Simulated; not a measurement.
# Si2Ir2Pr, r2SCAN: a self-consistent calculation at fixed positions

Program: an electronic-structure code (development build), plane waves with its own PAW datasets. The cell is a known structure type with other elements put in, then strained and with its atoms displaced. It was generated, and needn't be a real material.

## Input

Lengths are in Å, energies in eV and positions fractional. Keys for the starting density, mixing and convergence are left out.

```yaml
crystal:
  lattice:
    - [0.033645, 3.835954, -0.03196]
    - [4.034621, 0.033645, 0.009472]
    - [2.022407, 1.974366, -4.905326]
  atoms:
    - { symbol: Si, position: [0.371653, 0.314001, 0.27129] }
    - { symbol: Si, position: [0.645439, 0.614029, 0.764919] }
    - { symbol: Ir, position: [0.724794, 0.236777, 0.513996] }
    - { symbol: Ir, position: [0.23091, 0.733894, 0.517974] }
    - { symbol: Pr, position: [0.913682, 0.95412, 0.049549] }
kpoints:
  mp_grid: { grid: [5, 5, 4], shift: [0.0, 0.0, 0.0] }
magnetization:
  spin_polarized: false
scf:
  occupations: { method: fermi_dirac }
  lower_state_search: standard
hamiltonian:
  pseudopotentials: { kind: paw }
  xc: r2scan
basis:
  ecutwfc: 500
```

## Result

- Free energy: -32127.0342 eV per cell, -6425.4068 eV per atom (its zero depends on the PAW datasets)
- Energy extrapolated to zero smearing: -32126.9261 eV per cell
- Valence electrons: 55
- k-points at the start of the run: 51
- Spin: not polarised

Electrons near each atom are the smooth valence density's integral over a sphere (radii in Å: Si 1.40, Ir 1.40, Pr 1.40). The spheres may overlap, only waves up to 11 Å⁻¹ are summed, and the values aren't ionic charges.

| Atom | Electrons |
|---|---|
| Si 1 | 4.69 |
| Si 2 | 4.56 |
| Ir 3 | 16.64 |
| Ir 4 | 16.72 |
| Pr 5 | 10.63 |

Long-wave Fourier components of the smooth valence density, as its integral over the cell times exp(-iG·r), in electrons:

| h k l | d, Å | Re | Im |
|---|---|---|---|
| 0 0 1 | 4.894 | -18.7 | -0.06 |
| 0 1 0 | 3.736 | 4.78 | 1.59 |
| 0 1 1 | 3.723 | 4.38 | -0.50 |
| 1 0 1 | 3.591 | 5.11 | 2.13 |
| 1 0 0 | 3.551 | 3.35 | 3.69 |
| 1 1 1 | 2.804 | -12.5 | 0.12 |
| 1 -1 0 | 2.756 | -12.1 | -0.19 |
| 0 1 -1 | 2.543 | 4.81 | 2.79 |
| 0 1 2 | 2.531 | 4.98 | -1.39 |
| 1 0 2 | 2.505 | 4.11 | -0.50 |
| 1 0 -1 | 2.465 | 3.46 | 3.05 |
| 0 0 2 | 2.447 | 17.4 | -5.10 |
| 1 1 2 | 2.442 | 19.6 | 1.26 |
| 1 1 0 | 2.424 | 17.4 | 6.32 |

This state isn't known to be the ground state.
